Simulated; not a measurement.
# S4K4Co2, r2SCAN +U: a self-consistent calculation at fixed positions

Program: an electronic-structure code (development build), plane waves with its own PAW datasets. The cell is a known structure type with other elements put in, then strained and with its atoms displaced. It was generated, and needn't be a real material.

## Input

Lengths are in Å, energies in eV and positions fractional. Keys for the starting density, mixing and convergence are left out.

```yaml
crystal:
  lattice:
    - [-0.038641, -0.002149, 6.601417]
    - [7.065269, -0.013426, -0.042042]
    - [3.539292, 6.787458, -3.323935]
  atoms:
    - { symbol: S, position: [0.901438, 0.31949, 0.785791] }
    - { symbol: S, position: [0.1036, 0.684066, 0.212337] }
    - { symbol: S, position: [0.608239, 0.086185, 0.219258] }
    - { symbol: S, position: [0.395082, 0.905501, 0.793754] }
    - { symbol: K, position: [0.135589, 0.175805, 0.293324] }
    - { symbol: K, position: [0.846681, 0.817257, 0.709801] }
    - { symbol: K, position: [0.346413, 0.474657, 0.71158] }
    - { symbol: K, position: [0.646958, 0.528785, 0.284692] }
    - { symbol: Co, position: [0.264723, 0.001496, 0.012389] }
    - { symbol: Co, position: [0.751433, 0.001671, 0.002987] }
kpoints:
  mp_grid: { grid: [3, 3, 3], shift: [0.5, 0.0, 0.5] }
magnetization:
  spin_polarized: false
scf:
  occupations: { method: fermi_dirac }
  lower_state_search: "off"
hamiltonian:
  pseudopotentials: { kind: paw }
  xc: r2scan
  hubbard:
    projectors: all-electron-ortho-atomic
    sites: [{ species: Co, l: d, u_eff: 1.93 }]
total_charge: 1
basis:
  ecutwfc: 500
```

## Result

- Free energy: -20061.6062 eV per cell, -2006.1606 eV per atom (its zero depends on the PAW datasets)
- Energy extrapolated to zero smearing: -20061.5008 eV per cell
- Valence electrons: 93
- k-points at the start of the run: 14
- Spin: not polarised

Electrons near each atom are the smooth valence density's integral over a sphere (radii in Å: S 1.32, K 1.40, Co 1.39). The spheres may overlap, only waves up to 11 Å⁻¹ are summed, and the values aren't ionic charges.

| Atom | Electrons |
|---|---|
| S 1 | 5.10 |
| S 2 | 5.09 |
| S 3 | 5.15 |
| S 4 | 5.11 |
| K 5 | 7.79 |
| K 6 | 7.79 |
| K 7 | 7.79 |
| K 8 | 7.79 |
| Co 9 | 15.89 |
| Co 10 | 15.87 |

Eigenvalues of the Hubbard occupation matrices (for one spin):

- Co 9 3d: 0.39 0.45 0.96 0.99 1.00
- Co 10 3d: 0.38 0.46 0.97 0.99 1.00

Long-wave Fourier components of the smooth valence density, as its integral over the cell times exp(-iG·r), in electrons:

| h k l | d, Å | Re | Im |
|---|---|---|---|
| 0 0 1 | 6.793 | 28.9 | -1.58 |
| 0 1 0 | 6.278 | 27.2 | 0.28 |
| 0 1 1 | 6.258 | 27.0 | -1.96 |
| 1 0 -1 | 5.939 | -1.41 | 0.06 |
| 1 0 0 | 5.936 | -0.62 | 0.36 |
| 1 -1 -1 | 4.852 | -0.10 | -0.15 |
| 1 1 0 | 4.795 | -2.37 | -0.45 |
| 1 -1 0 | 3.952 | 5.37 | 1.09 |
| 1 -1 -2 | 3.944 | -6.26 | -0.41 |
| 1 1 -1 | 3.923 | 6.73 | 0.80 |
| 1 1 1 | 3.912 | -9.11 | -0.97 |
| 0 1 -1 | 3.819 | 35.2 | 1.93 |
| 0 1 2 | 3.806 | 36.2 | -2.29 |
| 1 0 -2 | 3.736 | -0.29 | -0.58 |

This state isn't known to be the ground state.
